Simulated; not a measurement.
# Rb2Cl6V2, r2SCAN +U: a self-consistent calculation at fixed positions

Program: an electronic-structure code (development build), plane waves with its own PAW datasets. The cell is a slab in vacuum. It was generated, and needn't be a real material.

## Input

Lengths are in Å, energies in eV and positions fractional. Keys for the starting density, mixing and convergence are left out.

```yaml
crystal:
  lattice:
    - [7.138616, 0.0, 0.0]
    - [-3.651565, -6.195036, 0.0]
    - [0.0, 0.0, 21.44142025]
  atoms:
    - { symbol: Rb, position: [0.666712, 0.330457, 0.39642896], spin: 0.0 }
    - { symbol: Rb, position: [0.330817, 0.66385, 0.53455643], spin: 0.0 }
    - { symbol: Cl, position: [0.332935, 0.170169, 0.53555713], spin: 0.0 }
    - { symbol: Cl, position: [0.162854, 0.837327, 0.3978591], spin: 0.0 }
    - { symbol: Cl, position: [0.839817, 0.676967, 0.53799642], spin: 0.0 }
    - { symbol: Cl, position: [0.668942, 0.827507, 0.39687076], spin: 0.0 }
    - { symbol: Cl, position: [0.835386, 0.159962, 0.53750323], spin: 0.0 }
    - { symbol: Cl, position: [0.154032, 0.317856, 0.39775629], spin: 0.0 }
    - { symbol: V, position: [0.002177, 0.002094, 0.46620418], spin: 2.0 }
    - { symbol: V, position: [0.006726, 0.003119, 0.60357104], spin: -2.0 }
kpoints:
  mp_grid: { grid: [3, 3, 1], shift: [0.5, 0.5, 0.0] }
magnetization:
  spin_polarized: true
scf:
  occupations: { method: fermi_dirac }
hamiltonian:
  pseudopotentials: { kind: paw }
  xc: r2scan
  hubbard:
    projectors: all-electron-ortho-atomic
    sites: [{ species: V, l: d, u: 6.77, j: 0.96 }]
efield:
  axis: 3
  dipole_correction: true
  amplitude: -0.28
basis:
  ecutwfc: 500
```

## Result

- Free energy: -18903.3164 eV per cell, -1890.3316 eV per atom (its zero depends on the PAW datasets)
- Energy extrapolated to zero smearing: -18903.2248 eV per cell
- Valence electrons: 86
- k-points at the start of the run: 5
- Spin: collinear
- Total spin moment of the cell: about -0.7 μB

Electrons near each atom are the smooth valence density's integral over a sphere (radii in Å: Rb 1.40, Cl 1.28, V 1.40). The spheres may overlap, only waves up to 11 Å⁻¹ are summed, and the values aren't ionic charges. The spin moments are the program's own, from other spheres that don't overlap.

| Atom | Electrons | Spin moment, μB |
|---|---|---|
| Rb 1 | 7.43 | 0.00 |
| Rb 2 | 7.43 | 0.00 |
| Cl 3 | 6.27 | 0.00 |
| Cl 4 | 6.19 | -0.06 |
| Cl 5 | 6.27 | 0.00 |
| Cl 6 | 6.17 | -0.08 |
| Cl 7 | 6.27 | 0.00 |
| Cl 8 | 6.20 | -0.06 |
| V 9 | 11.87 | 2.47 |
| V 10 | 11.63 | -2.54 |

Long-wave Fourier components of the smooth valence density, as its integral over the cell times exp(-iG·r), in electrons:

| h k l | d, Å | Re | Im |
|---|---|---|---|
| 0 0 1 | 21.441 | -75.2 | -6.19 |
| 0 0 2 | 10.721 | 47.8 | 8.18 |
| 0 0 3 | 7.147 | -16.1 | -4.26 |
| 1 -1 0 | 6.221 | 22.6 | -0.17 |
| 0 1 0 | 6.195 | 22.5 | -0.41 |
| 1 0 0 | 6.150 | 22.5 | -0.56 |
| 1 -1 1 | 5.974 | -20.5 | 4.30 |
| 1 -1 -1 | 5.974 | -19.2 | -4.47 |
| 0 1 1 | 5.952 | -20.4 | 4.44 |
| 0 1 -1 | 5.952 | -19.0 | -4.12 |
| 1 0 1 | 5.911 | -18.8 | 5.11 |
| 1 0 -1 | 5.911 | -20.7 | -3.62 |
| 1 -1 2 | 5.381 | 13.9 | -5.24 |
| 1 -1 -2 | 5.381 | 11.8 | 6.69 |

This state isn't known to be the ground state.
